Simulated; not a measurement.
# Cs2VCl6Na, a composed functional: a self-consistent calculation at fixed positions

Program: an electronic-structure code (development build), plane waves with its own PAW datasets. The cell is a known structure type with other elements put in, at an estimated volume. It was generated, and needn't be a real material.

## Input

Lengths are in Å, energies in eV and positions fractional. Keys for the starting density, mixing and convergence are left out.

```yaml
crystal:
  lattice:
    - [0.0, 5.205706, 5.205706]
    - [5.205706, 0.0, 5.205706]
    - [5.205706, 5.205706, 0.0]
  atoms:
    - { symbol: Cs, position: [0.75, 0.75, 0.75] }
    - { symbol: Cs, position: [0.25, 0.25, 0.25] }
    - { symbol: V, position: [0.5, 0.5, 0.5] }
    - { symbol: Cl, position: [0.26496, 0.73504, 0.73504] }
    - { symbol: Cl, position: [0.73504, 0.26496, 0.73504] }
    - { symbol: Cl, position: [0.73504, 0.26496, 0.26496] }
    - { symbol: Cl, position: [0.26496, 0.73504, 0.26496] }
    - { symbol: Cl, position: [0.73504, 0.73504, 0.26496] }
    - { symbol: Cl, position: [0.26496, 0.26496, 0.73504] }
    - { symbol: Na, position: [0.0, 0.0, 0.0] }
kpoints:
  mp_grid: { grid: [3, 3, 3], shift: [0.0, 0.0, 0.0] }
magnetization:
  spin_polarized: false
scf:
  occupations: { method: fermi_dirac }
  lower_state_search: "off"
hamiltonian:
  pseudopotentials: { kind: paw }
  xc: { exchange: r2scan, correlation: pbe }
total_charge: -2
basis:
  ecutwfc: 500
```

## Result

- Free energy: -22284.5513 eV per cell, -2228.4551 eV per atom (its zero depends on the PAW datasets)
- Energy extrapolated to zero smearing: -22284.3841 eV per cell
- Valence electrons: 84
- k-points at the start of the run: 4
- Spin: not polarised

Electrons near each atom are the smooth valence density's integral over a sphere (radii in Å: Cs 1.40, V 1.40, Cl 1.28, Na 1.40). The spheres may overlap, only waves up to 11 Å⁻¹ are summed, and the values aren't ionic charges.

| Atom | Electrons |
|---|---|
| Cs 1 | 6.73 |
| Cs 2 | 6.73 |
| V 3 | 12.30 |
| Cl 4 | 6.34 |
| Cl 5 | 6.34 |
| Cl 6 | 6.34 |
| Cl 7 | 6.34 |
| Cl 8 | 6.34 |
| Cl 9 | 6.34 |
| Na 10 | 8.30 |

Long-wave Fourier components of the smooth valence density, as its integral over the cell times exp(-iG·r), in electrons:

| h k l | d, Å | Re | Im |
|---|---|---|---|
| 0 1 0 | 6.011 | -6.78 | 0.00 |
| 1 0 0 | 6.011 | -6.78 | 0.00 |
| 1 1 1 | 6.011 | -6.78 | 0.00 |
| 0 0 1 | 6.011 | -6.78 | 0.00 |
| 0 1 1 | 5.206 | 18.6 | 0.00 |
| 1 0 1 | 5.206 | 18.6 | 0.00 |
| 1 1 0 | 5.206 | 18.6 | 0.00 |
| 1 -1 0 | 3.681 | 16.3 | 0.00 |
| 0 1 -1 | 3.681 | 16.3 | 0.00 |
| 1 0 -1 | 3.681 | 16.3 | 0.00 |
| 1 2 1 | 3.681 | 16.3 | 0.00 |
| 2 1 1 | 3.681 | 16.3 | 0.00 |
| 1 1 2 | 3.681 | 16.3 | 0.00 |
| 0 2 1 | 3.139 | -1.30 | 0.00 |

This state isn't known to be the ground state.
